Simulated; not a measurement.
# MgS2Be2, r2SCAN: a self-consistent calculation at fixed positions

Program: an electronic-structure code (development build), plane waves with its own PAW datasets. The cell is a known structure type with other elements put in, at an estimated volume. It was generated, and needn't be a real material.

## Input

Lengths are in Å, energies in eV and positions fractional. Keys for the starting density, mixing and convergence are left out.

```yaml
crystal:
  lattice:
    - [1.708726, 2.959595, 0.0]
    - [-1.708726, 2.959595, 0.0]
    - [0.0, 0.0, 5.883666]
  atoms:
    - { symbol: Mg, position: [0.0, 0.0, 0.0] }
    - { symbol: S, position: [0.33333, 0.33334, 0.2759] }
    - { symbol: S, position: [0.66667, 0.66666, 0.7241] }
    - { symbol: Be, position: [0.33333, 0.33334, 0.622] }
    - { symbol: Be, position: [0.66667, 0.66666, 0.378] }
kpoints:
  mp_grid: { grid: [6, 6, 3], shift: [0.0, 0.0, 0.5] }
magnetization:
  spin_polarized: false
scf:
  occupations: { method: fermi_dirac }
  lower_state_search: "off"
hamiltonian:
  pseudopotentials: { kind: paw }
  xc: r2scan
basis:
  ecutwfc: 500
```

## Result

- Free energy: -3924.9256 eV per cell, -784.9851 eV per atom (its zero depends on the PAW datasets)
- Energy extrapolated to zero smearing: -3924.8814 eV per cell
- Valence electrons: 26
- k-points at the start of the run: 17
- Spin: not polarised

Electrons near each atom are the smooth valence density's integral over a sphere (radii in Å: Mg 1.40, S 1.32, Be 1.31). The spheres may overlap, only waves up to 11 Å⁻¹ are summed, and the values aren't ionic charges.

| Atom | Electrons |
|---|---|
| Mg 1 | 9.24 |
| S 2 | 5.85 |
| S 3 | 5.85 |
| Be 4 | 2.79 |
| Be 5 | 2.79 |

Long-wave Fourier components of the smooth valence density, as its integral over the cell times exp(-iG·r), in electrons:

| h k l | d, Å | Re | Im |
|---|---|---|---|
| 0 0 1 | 5.884 | 5.21 | 0.00 |
| 0 1 0 | 2.960 | 3.89 | 0.00 |
| 1 1 0 | 2.960 | 3.89 | 0.00 |
| 1 0 0 | 2.960 | 3.89 | 0.00 |
| 0 0 2 | 2.942 | 2.35 | 0.00 |
| 0 1 1 | 2.644 | 4.21 | 0.00 |
| 0 1 -1 | 2.644 | 10.3 | 0.00 |
| 1 1 1 | 2.644 | 10.3 | 0.00 |
| 1 1 -1 | 2.644 | 4.21 | 0.00 |
| 1 0 1 | 2.644 | 4.21 | 0.00 |
| 1 0 -1 | 2.644 | 10.3 | 0.00 |
| 0 1 2 | 2.086 | 7.29 | 0.00 |
| 0 1 -2 | 2.086 | 6.42 | 0.00 |
| 1 1 2 | 2.086 | 6.42 | 0.00 |

This state isn't known to be the ground state.
